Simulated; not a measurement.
# CoI2, PBE: a self-consistent calculation at fixed positions

Program: an electronic-structure code (development build), plane waves with its own PAW datasets. The cell is a known structure type with other elements put in, at an estimated volume. It was generated, and needn't be a real material.

## Input

Lengths are in Å, energies in eV and positions fractional. Keys for the starting density, mixing and convergence are left out.

```yaml
crystal:
  lattice:
    - [4.054014, 0.0, 0.0]
    - [-2.027007, 3.510881, 0.0]
    - [-2.027007, 1.17029, 6.60227]
  atoms:
    - { symbol: Co, position: [0.0, 0.0, 0.0] }
    - { symbol: I, position: [0.58913, 0.41087, 0.7674] }
    - { symbol: I, position: [0.41087, 0.58913, 0.2326] }
kpoints:
  mp_grid: { grid: [5, 5, 3], shift: [0.5, 0.5, 0.5] }
magnetization:
  spin_polarized: false
scf:
  occupations: { method: cold, width: 0.015 }
  lower_state_search: "off"
hamiltonian:
  pseudopotentials: { kind: paw }
  xc: pbe
basis:
  ecutwfc: 420
```

## Result

- Free energy: -20151.3913 eV per cell, -6717.1304 eV per atom (its zero depends on the PAW datasets)
- Energy extrapolated to zero smearing: -20151.3912 eV per cell
- Valence electrons: 51
- k-points at the start of the run: 24
- Spin: not polarised

Electrons near each atom are the smooth valence density's integral over a sphere (radii in Å: Co 1.39, I 1.40). The spheres may overlap, only waves up to 11 Å⁻¹ are summed, and the values aren't ionic charges.

| Atom | Electrons |
|---|---|
| Co 1 | 16.24 |
| I 2 | 15.01 |
| I 3 | 15.01 |

Long-wave Fourier components of the smooth valence density, as the integral over the cell of the density times exp(-iG·r), in electrons:

| h k l | d, Å | Re | Im |
|---|---|---|---|
| 0 0 1 | 6.602 | 19.1 | 0.00 |
| 0 1 0 | 3.457 | -5.68 | 0.00 |
| 1 0 0 | 3.457 | -5.68 | 0.00 |
| 1 -1 -1 | 3.457 | -5.69 | 0.00 |
| 1 -1 0 | 3.309 | 22.7 | 0.00 |
| 0 1 1 | 3.309 | 22.7 | 0.00 |
| 1 0 -1 | 3.309 | 22.7 | 0.00 |
| 0 0 2 | 3.301 | -8.11 | 0.00 |
| 0 1 -1 | 2.864 | 0.24 | 0.00 |
| 1 0 1 | 2.864 | 0.24 | 0.00 |
| 1 -1 -2 | 2.864 | 0.23 | 0.00 |
| 0 1 2 | 2.627 | 28.4 | 0.00 |
| 1 0 -2 | 2.627 | 28.4 | 0.00 |
| 1 -1 1 | 2.627 | 28.4 | 0.00 |

This state isn't known to be the ground state. Spin polarisation was switched off, and a magnetic state may lie much lower.
